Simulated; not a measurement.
# Sn2S2Pd3, HSE06: a self-consistent calculation at fixed positions

Program: an electronic-structure code (development build), plane waves with its own PAW datasets. The cell is a known structure type with other elements put in, then strained and with its atoms displaced. It was generated, and needn't be a real material.

## Input

Lengths are in Å, energies in eV and positions fractional. Keys for the starting density, mixing and convergence are left out.

```yaml
crystal:
  lattice:
    - [5.810499, -0.252894, -0.035412]
    - [2.624829, 4.666603, -0.014984]
    - [2.743686, 1.453088, 4.603296]
  atoms:
    - { symbol: Sn, position: [0.52747, 0.491847, 0.517286] }
    - { symbol: S, position: [0.229573, 0.187098, 0.196173] }
    - { symbol: S, position: [0.752704, 0.834861, 0.799174] }
    - { symbol: Sn, position: [0.055772, 0.013623, 0.970654] }
    - { symbol: Pd, position: [0.042206, 0.474254, 0.503825] }
    - { symbol: Pd, position: [0.531228, 0.001481, 0.468709] }
    - { symbol: Pd, position: [0.472156, 0.515353, 0.980751] }
kpoints:
  mp_grid: { grid: [2, 2, 2], shift: [0, 0, 0] }
magnetization:
  spin_polarized: false
scf:
  occupations: { method: fermi_dirac, width: 0.0137 }
hamiltonian:
  pseudopotentials: { kind: paw }
  xc: hse06
basis:
  ecutwfc: 420
```

## Result

The hybrid ran on the mesh above. Its free energy and density were then corrected to a 4×4×4 mesh, by adding the change that a PBE run showed between the two meshes.

- Free energy: -34790.2287 eV per cell, -4970.0327 eV per atom (its zero depends on the PAW datasets)
- Valence electrons: 94
- k-points at the start of the run: 8
- Spin: not polarised

Electrons near each atom are the smooth valence density's integral over a sphere (radii in Å: Sn 1.40, S 1.32, Pd 1.40). The spheres may overlap, only waves up to 11 Å⁻¹ are summed, and the values aren't ionic charges.

| Atom | Electrons |
|---|---|
| Sn 1 | 12.22 |
| S 2 | 5.54 |
| S 3 | 5.36 |
| Sn 4 | 12.19 |
| Pd 5 | 17.46 |
| Pd 6 | 17.57 |
| Pd 7 | 17.66 |

Long-wave Fourier components of the smooth valence density, as its integral over the cell times exp(-iG·r), in electrons:

| h k l | d, Å | Re | Im |
|---|---|---|---|
| 1 0 0 | 4.885 | -15.0 | -5.48 |
| 0 0 1 | 4.620 | -12.1 | 2.46 |
| 0 1 0 | 4.522 | -10.8 | -2.76 |
| 1 1 1 | 4.457 | 37.1 | 0.69 |
| 1 0 1 | 4.121 | -0.41 | -5.03 |
| 1 1 0 | 3.948 | -1.20 | 0.08 |
| 0 1 1 | 3.924 | 0.68 | -0.31 |
| 1 -1 0 | 2.918 | 9.19 | 6.75 |
| 1 0 -1 | 2.903 | 7.41 | -6.55 |
| 2 1 1 | 2.892 | 5.35 | -13.6 |
| 0 1 -1 | 2.811 | 8.61 | 5.56 |
| 1 1 2 | 2.771 | 5.04 | 0.17 |
| 1 2 1 | 2.677 | 4.41 | -5.45 |
| 2 0 1 | 2.542 | -11.4 | 11.3 |

This state isn't known to be the ground state.
